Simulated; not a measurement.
# Ni4As4Se4, PBE with spin-orbit coupling: a self-consistent calculation at fixed positions

Program: an electronic-structure code (development build), plane waves with its own PAW datasets. The cell matches entry 9012260 of the Crystallography Open Database, at 0.990 times its volume per atom.

## Input

Lengths are in Å, energies in eV and positions fractional. Keys for the starting density, mixing and convergence are left out.

```yaml
crystal:
  lattice:
    - [5.826284, 0.0, 0.0]
    - [0.0, 5.826284, 0.0]
    - [0.0, 0.0, 5.826284]
  atoms:
    - { symbol: Ni, position: [0.0001, 0.0001, 0.0001] }
    - { symbol: Ni, position: [0.4999, 0.9999, 0.5001] }
    - { symbol: Ni, position: [0.5001, 0.4999, 0.9999] }
    - { symbol: Ni, position: [0.9999, 0.5001, 0.4999] }
    - { symbol: As, position: [0.6208, 0.6208, 0.6208] }
    - { symbol: As, position: [0.8792, 0.3792, 0.1208] }
    - { symbol: As, position: [0.1208, 0.8792, 0.3792] }
    - { symbol: As, position: [0.3792, 0.1208, 0.8792] }
    - { symbol: Se, position: [0.3789, 0.3789, 0.3789] }
    - { symbol: Se, position: [0.1211, 0.6211, 0.8789] }
    - { symbol: Se, position: [0.8789, 0.1211, 0.6211] }
    - { symbol: Se, position: [0.6211, 0.8789, 0.1211] }
kpoints:
  mp_grid: { grid: [3, 3, 3], shift: [0.0, 0.0, 0.0] }
magnetization:
  noncollinear: true
  spin_orbit: true
scf:
  occupations: { method: fermi_dirac }
hamiltonian:
  pseudopotentials: { kind: paw_fr }
  xc: pbe
basis:
  ecutwfc: 420
```

## Result

- Free energy: -64665.5515 eV per cell, -5388.7960 eV per atom (its zero depends on the PAW datasets)
- Energy extrapolated to zero smearing: -64665.4333 eV per cell
- Valence electrons: 196
- k-points at the start of the run: 4
- Spin: spinor wavefunctions, with every site's spin moment under 0.01 μB

Electrons near each atom are the smooth valence density's integral over a sphere (radii in Å: Ni 1.38, As 1.40, Se 1.40). The spheres may overlap, only waves up to 11 Å⁻¹ are summed, and the values aren't ionic charges.

| Atom | Electrons |
|---|---|
| Ni 1 | 17.95 |
| Ni 2 | 17.95 |
| Ni 3 | 17.95 |
| Ni 4 | 17.95 |
| As 5 | 14.09 |
| As 6 | 14.09 |
| As 7 | 14.09 |
| As 8 | 14.09 |
| Se 9 | 15.15 |
| Se 10 | 15.15 |
| Se 11 | 15.15 |
| Se 12 | 15.15 |

Long-wave Fourier components of the smooth valence density, as its integral over the cell times exp(-iG·r), in electrons:

| h k l | d, Å | Re | Im |
|---|---|---|---|
| 0 1 1 | 4.120 | 0.00 | 1.77 |
| 0 1 -1 | 4.120 | 0.00 | 1.77 |
| 1 0 1 | 4.120 | 0.00 | 1.77 |
| 1 0 -1 | 4.120 | 0.00 | -1.77 |
| 1 1 0 | 4.120 | 0.00 | 1.77 |
| 1 -1 0 | 4.120 | 0.00 | 1.77 |
| 1 1 1 | 3.364 | 23.3 | 1.26 |
| 1 1 -1 | 3.364 | 23.3 | -1.26 |
| 1 -1 1 | 3.364 | 23.3 | -1.26 |
| 1 -1 -1 | 3.364 | 23.3 | 1.26 |
| 0 0 2 | 2.913 | 57.8 | 0.00 |
| 0 2 0 | 2.913 | 57.8 | 0.00 |
| 2 0 0 | 2.913 | 57.8 | 0.00 |
| 0 1 2 | 2.606 | 0.00 | -2.38 |

This state isn't known to be the ground state.
